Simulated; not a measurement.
# CrO2H, r2SCAN: a self-consistent calculation at fixed positions

Program: an electronic-structure code (development build), plane waves with its own PAW datasets. The cell matches entry 9012133 of the Crystallography Open Database, at 0.997 times its volume per atom.

## Input

Lengths are in Å, energies in eV and positions fractional. Keys for the starting density, mixing and convergence are left out.

```yaml
crystal:
  lattice:
    - [2.981518, 0.0, 0.0]
    - [-1.490759, 2.582075, 0.0]
    - [0.0, -1.72138, 4.488089]
  atoms:
    - { symbol: Cr, position: [0.0, 0.0, 0.0] }
    - { symbol: O, position: [0.6, 0.2, 0.8] }
    - { symbol: O, position: [0.4091, 0.8182, 0.2273] }
    - { symbol: H, position: [0.4868, 0.9736, 0.4604] }
kpoints:
  mp_grid: { grid: [7, 7, 4], shift: [0.0, 0.0, 0.5] }
magnetization:
  spin_polarized: false
scf:
  occupations: { method: cold, width: 0.071 }
  lower_state_search: "off"
hamiltonian:
  pseudopotentials: { kind: paw }
  xc: r2scan
basis:
  ecutwfc: 500
```

## Result

- Free energy: -4535.9005 eV per cell, -1133.9751 eV per atom (its zero depends on the PAW datasets)
- Energy extrapolated to zero smearing: -4535.8985 eV per cell
- Valence electrons: 27
- k-points at the start of the run: 56
- Spin: not polarised

Electrons near each atom are the smooth valence density's integral over a sphere (radii in Å: Cr 1.40, O 0.95, H 0.66). The spheres may overlap, only waves up to 11 Å⁻¹ are summed, and the values aren't ionic charges.

| Atom | Electrons |
|---|---|
| Cr 1 | 14.26 |
| O 2 | 5.79 |
| O 3 | 5.91 |
| H 4 | 0.89 |

Long-wave Fourier components of the smooth valence density, as the integral over the cell of the density times exp(-iG·r), in electrons:

| h k l | d, Å | Re | Im |
|---|---|---|---|
| 0 0 1 | 4.488 | 13.0 | -0.35 |
| 0 1 -1 | 2.536 | 1.30 | -0.16 |
| 1 0 0 | 2.536 | 1.30 | 0.16 |
| 1 -1 0 | 2.536 | 1.30 | -0.16 |
| 1 0 -1 | 2.411 | 11.1 | 0.09 |
| 1 -1 1 | 2.411 | 11.1 | -0.09 |
| 0 1 0 | 2.411 | 11.1 | -0.09 |
| 0 0 2 | 2.244 | 1.45 | 1.24 |
| 0 1 -2 | 2.049 | 2.51 | -0.68 |
| 1 0 1 | 2.049 | 2.51 | 0.68 |
| 1 -1 -1 | 2.049 | 2.51 | -0.68 |
| 0 1 1 | 1.864 | 11.2 | -0.93 |
| 1 0 -2 | 1.864 | 11.2 | 0.93 |
| 1 -1 2 | 1.864 | 11.2 | -0.93 |

This state isn't known to be the ground state. Spin polarisation was switched off, and a magnetic state may lie much lower.
